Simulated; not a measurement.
# Cu2TmGe2, r2SCAN: a self-consistent calculation at fixed positions

Program: an electronic-structure code (development build), plane waves with its own PAW datasets. The cell matches entry 1533159 of the Crystallography Open Database, at 0.963 times its volume per atom.

## Input

Lengths are in Å, energies in eV and positions fractional. Keys for the starting density, mixing and convergence are left out.

```yaml
crystal:
  lattice:
    - [-1.97074769, 1.97074769, 5.09947677]
    - [1.97074769, -1.97074769, 5.09947677]
    - [1.97074769, 1.97074769, -5.09947677]
  atoms:
    - { symbol: Cu, position: [0.3823, 0.3823, 0.0] }
    - { symbol: Cu, position: [0.6177, 0.6177, 0.0] }
    - { symbol: Tm, position: [0.0, 0.0, 0.0] }
    - { symbol: Ge, position: [0.75, 0.25, 0.5] }
    - { symbol: Ge, position: [0.25, 0.75, 0.5] }
kpoints:
  mp_grid: { grid: [5, 5, 6], shift: [0.5, 0.5, 0.0] }
magnetization:
  spin_polarized: false
scf:
  occupations: { method: fermi_dirac }
hamiltonian:
  pseudopotentials: { kind: paw }
  xc: r2scan
basis:
  ecutwfc: 500
```

## Result

- Free energy: -34791.6972 eV per cell, -6958.3394 eV per atom (its zero depends on the PAW datasets)
- Energy extrapolated to zero smearing: -34791.5384 eV per cell
- Valence electrons: 89
- k-points at the start of the run: 76 (the crystal's symmetry wasn't imposed)
- Spin: not polarised

Electrons near each atom are the smooth valence density's integral over a sphere (radii in Å: Cu 1.40, Tm 1.40, Ge 1.40). The spheres may overlap, only waves up to 11 Å⁻¹ are summed, and the values aren't ionic charges.

| Atom | Electrons |
|---|---|
| Cu 1 | 18.98 |
| Cu 2 | 18.98 |
| Tm 3 | 20.84 |
| Ge 4 | 13.24 |
| Ge 5 | 13.24 |

Long-wave Fourier components of the smooth valence density, as its integral over the cell times exp(-iG·r), in electrons:

| h k l | d, Å | Re | Im |
|---|---|---|---|
| 1 1 -1 | 5.099 | -1.22 | 0.00 |
| 0 1 0 | 3.676 | -5.92 | 0.00 |
| 0 1 -1 | 3.676 | -5.92 | 0.00 |
| 1 0 0 | 3.676 | -5.92 | 0.00 |
| 1 0 -1 | 3.676 | -5.92 | 0.00 |
| 0 0 1 | 2.787 | 24.6 | 0.00 |
| 1 -1 0 | 2.787 | 24.6 | 0.00 |
| 2 1 -2 | 2.574 | 30.6 | 0.00 |
| 1 2 -2 | 2.574 | 30.6 | 0.00 |
| 1 2 -1 | 2.574 | 30.6 | 0.00 |
| 2 1 -1 | 2.574 | 30.6 | 0.00 |
| 2 2 -2 | 2.550 | 5.29 | 0.00 |
| 2 0 -1 | 2.446 | 33.2 | 0.00 |
| 0 2 -1 | 2.446 | 33.2 | 0.00 |

This state isn't known to be the ground state.
